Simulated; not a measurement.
# Re2Ga2Cl8, PBE: a self-consistent calculation at fixed positions

Program: an electronic-structure code (development build), plane waves with its own PAW datasets. The cell is a known structure type with other elements put in, then strained and with its atoms displaced. It was generated, and needn't be a real material.

## Input

Lengths are in Å, energies in eV and positions fractional. Keys for the starting density, mixing and convergence are left out.

```yaml
crystal:
  lattice:
    - [5.527698, 0.006457, -0.031931]
    - [0.006457, 5.591076, -0.012155]
    - [-0.060185, -0.02291, 10.371489]
  atoms:
    - { symbol: Re, position: [0.992857, 0.994058, 0.501287] }
    - { symbol: Re, position: [0.997093, 0.990296, 0.003811] }
    - { symbol: Ga, position: [0.999677, 0.505815, 0.252863] }
    - { symbol: Ga, position: [0.493714, 0.008741, 0.746909] }
    - { symbol: Cl, position: [0.233676, 0.266888, 0.381732] }
    - { symbol: Cl, position: [0.269725, 0.755721, 0.62401] }
    - { symbol: Cl, position: [0.775992, 0.730019, 0.380938] }
    - { symbol: Cl, position: [0.726499, 0.233185, 0.62769] }
    - { symbol: Cl, position: [0.23171, 0.726668, 0.115806] }
    - { symbol: Cl, position: [0.263362, 0.239759, 0.878866] }
    - { symbol: Cl, position: [0.763671, 0.261017, 0.121045] }
    - { symbol: Cl, position: [0.740337, 0.770166, 0.877965] }
kpoints:
  mp_grid: { grid: [3, 3, 2], shift: [0.0, 0.5, 0.5] }
magnetization:
  spin_polarized: false
scf:
  occupations: { method: fermi_dirac }
  lower_state_search: "off"
hamiltonian:
  pseudopotentials: { kind: paw }
  xc: pbe
basis:
  ecutwfc: 420
```

## Result

- Free energy: -37936.6616 eV per cell, -3161.3885 eV per atom (its zero depends on the PAW datasets)
- Energy extrapolated to zero smearing: -37936.4150 eV per cell
- Valence electrons: 112
- k-points at the start of the run: 9
- Spin: not polarised

Electrons near each atom are the smooth valence density's integral over a sphere (radii in Å: Re 1.40, Ga 1.40, Cl 1.28). The spheres may overlap, only waves up to 11 Å⁻¹ are summed, and the values aren't ionic charges.

| Atom | Electrons |
|---|---|
| Re 1 | 13.64 |
| Re 2 | 13.70 |
| Ga 3 | 12.29 |
| Ga 4 | 12.30 |
| Cl 5 | 6.28 |
| Cl 6 | 6.27 |
| Cl 7 | 6.37 |
| Cl 8 | 6.31 |
| Cl 9 | 6.33 |
| Cl 10 | 6.26 |
| Cl 11 | 6.29 |
| Cl 12 | 6.32 |

Long-wave Fourier components of the smooth valence density, as its integral over the cell times exp(-iG·r), in electrons:

| h k l | d, Å | Re | Im |
|---|---|---|---|
| 0 0 1 | 10.371 | -0.21 | 0.39 |
| 0 1 0 | 5.591 | 24.0 | 0.95 |
| 1 0 0 | 5.527 | 24.9 | 0.32 |
| 0 0 2 | 5.185 | 3.89 | -0.78 |
| 0 1 -1 | 4.930 | -0.69 | -24.3 |
| 0 1 1 | 4.912 | 1.13 | 24.8 |
| 1 0 -1 | 4.902 | -0.27 | 25.0 |
| 1 0 1 | 4.855 | 0.71 | -25.4 |
| 1 1 0 | 3.935 | -0.14 | 3.71 |
| 1 -1 0 | 3.926 | -0.04 | -1.47 |
| 0 1 -2 | 3.810 | 19.9 | 2.84 |
| 1 0 -2 | 3.804 | 20.0 | -0.56 |
| 0 1 2 | 3.794 | 19.9 | 0.35 |
| 1 0 2 | 3.760 | 20.1 | 1.39 |

This state isn't known to be the ground state.
